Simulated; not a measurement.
# B2O5Li2Cd2, r2SCAN: a self-consistent calculation at fixed positions

Program: an electronic-structure code (development build), plane waves with its own PAW datasets. The cell is a crystal's, with a point defect. It was generated, and needn't be a real material.

## Input

Lengths are in Å, energies in eV and positions fractional. Keys for the starting density, mixing and convergence are left out.

```yaml
crystal:
  lattice:
    - [1.909022, 4.008817, 2.444366]
    - [6.006064, 0.011568, -0.117152]
    - [0.068452, 0.18561, -5.051596]
  atoms:
    - { symbol: B, position: [0.197207, 0.733718, 0.937917] }
    - { symbol: B, position: [0.808293, 0.267058, 0.07656] }
    - { symbol: O, position: [0.382086, 0.814384, 0.844054] }
    - { symbol: O, position: [0.641567, 0.181156, 0.147405] }
    - { symbol: O, position: [0.27353, 0.698721, 0.225374] }
    - { symbol: Li, position: [0.46032, 0.315763, 0.378051] }
    - { symbol: Li, position: [0.56389, 0.667406, 0.63727] }
    - { symbol: Cd, position: [0.148821, 0.239135, 0.733964] }
    - { symbol: Cd, position: [0.836319, 0.76259, 0.247959] }
    - { symbol: O, position: [0.046968, 0.322189, 0.28145] }
    - { symbol: O, position: [0.954612, 0.677411, 0.72566] }
kpoints:
  mp_grid: { grid: [5, 4, 4], shift: [0.5, 0.0, 0.0] }
magnetization:
  spin_polarized: false
scf:
  occupations: { method: fermi_dirac }
  lower_state_search: "off"
hamiltonian:
  pseudopotentials: { kind: paw }
  xc: r2scan
basis:
  ecutwfc: 500
```

## Result

- Free energy: -20108.8953 eV per cell, -1828.0814 eV per atom (its zero depends on the PAW datasets)
- Energy extrapolated to zero smearing: -20108.8952 eV per cell
- Valence electrons: 82
- k-points at the start of the run: 42
- Spin: not polarised

Electrons near each atom are the smooth valence density's integral over a sphere (radii in Å: B 1.15, O 0.95, Li 1.40, Cd 1.40). The spheres may overlap, only waves up to 11 Å⁻¹ are summed, and the values aren't ionic charges.

| Atom | Electrons |
|---|---|
| B 1 | 5.37 |
| B 2 | 4.72 |
| O 3 | 5.88 |
| O 4 | 5.97 |
| O 5 | 5.98 |
| Li 6 | 3.57 |
| Li 7 | 4.25 |
| Cd 8 | 18.74 |
| Cd 9 | 18.78 |
| O 10 | 5.92 |
| O 11 | 5.89 |

Long-wave Fourier components of the smooth valence density, as its integral over the cell times exp(-iG·r), in electrons:

| h k l | d, Å | Re | Im |
|---|---|---|---|
| 0 1 0 | 5.423 | -2.28 | 5.14 |
| 0 0 1 | 4.390 | 4.07 | -4.95 |
| 1 1 0 | 4.263 | -19.2 | -0.61 |
| 1 0 -1 | 4.208 | -27.7 | -0.32 |
| 1 0 0 | 4.093 | 16.8 | -3.43 |
| 0 1 1 | 3.897 | 18.7 | 3.82 |
| 1 1 -1 | 3.731 | -14.9 | 5.82 |
| 0 1 -1 | 3.073 | -9.70 | 1.33 |
| 1 -1 -1 | 3.027 | -3.82 | -3.58 |
| 1 2 0 | 2.907 | -12.3 | 2.81 |
| 1 -1 0 | 2.749 | 9.14 | 3.57 |
| 0 2 0 | 2.712 | -43.3 | -2.64 |
| 1 1 1 | 2.654 | 23.8 | -2.65 |
| 0 2 1 | 2.601 | 2.73 | 2.66 |

This state isn't known to be the ground state.
